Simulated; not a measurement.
# Ni, r2SCAN: a self-consistent calculation at fixed positions

Program: an electronic-structure code (development build), plane waves with its own PAW datasets. The cell is a known structure type with other elements put in, at an estimated volume. It was generated, and needn't be a real material.

## Input

Lengths are in Å, energies in eV and positions fractional. Keys for the starting density, mixing and convergence are left out.

```yaml
crystal:
  lattice:
    - [0.0, 1.774323, 1.774323]
    - [1.774323, 0.0, 1.774323]
    - [1.774323, 1.774323, 0.0]
  atoms:
    - { symbol: Ni, position: [0.0, 0.0, 0.0] }
kpoints:
  mp_grid: { grid: [9, 9, 9], shift: [0.0, 0.0, 0.0] }
magnetization:
  spin_polarized: false
scf:
  occupations: { method: fermi_dirac }
  lower_state_search: "off"
hamiltonian:
  pseudopotentials: { kind: paw }
  xc: r2scan
basis:
  ecutwfc: 500
```

## Result

- Free energy: -5845.1904 eV per cell, -5845.1904 eV per atom (its zero depends on the PAW datasets)
- Energy extrapolated to zero smearing: -5845.1496 eV per cell
- Valence electrons: 18
- k-points at the start of the run: 35
- Spin: not polarised

Electrons near each atom are the smooth valence density's integral over a sphere (radii in Å: Ni 1.38). The spheres may overlap, only waves up to 11 Å⁻¹ are summed, and the values aren't ionic charges.

| Atom | Electrons |
|---|---|
| Ni 1 | 17.89 |

Long-wave Fourier components of the smooth valence density, as its integral over the cell times exp(-iG·r), in electrons:

| h k l | d, Å | Re | Im |
|---|---|---|---|
| 0 1 0 | 2.049 | 10.7 | 0.00 |
| 1 0 0 | 2.049 | 10.7 | 0.00 |
| 0 0 1 | 2.049 | 10.7 | 0.00 |
| 1 1 1 | 2.049 | 10.7 | 0.00 |
| 1 1 0 | 1.774 | 9.41 | 0.00 |
| 0 1 1 | 1.774 | 9.41 | 0.00 |
| 1 0 1 | 1.774 | 9.41 | 0.00 |
| 1 2 1 | 1.255 | 6.09 | 0.00 |
| 1 -1 0 | 1.255 | 6.09 | 0.00 |
| 2 1 1 | 1.255 | 6.09 | 0.00 |
| 0 1 -1 | 1.255 | 6.09 | 0.00 |
| 1 0 -1 | 1.255 | 6.09 | 0.00 |
| 1 1 2 | 1.255 | 6.09 | 0.00 |
| 0 2 1 | 1.070 | 4.50 | 0.00 |

This state isn't known to be the ground state.
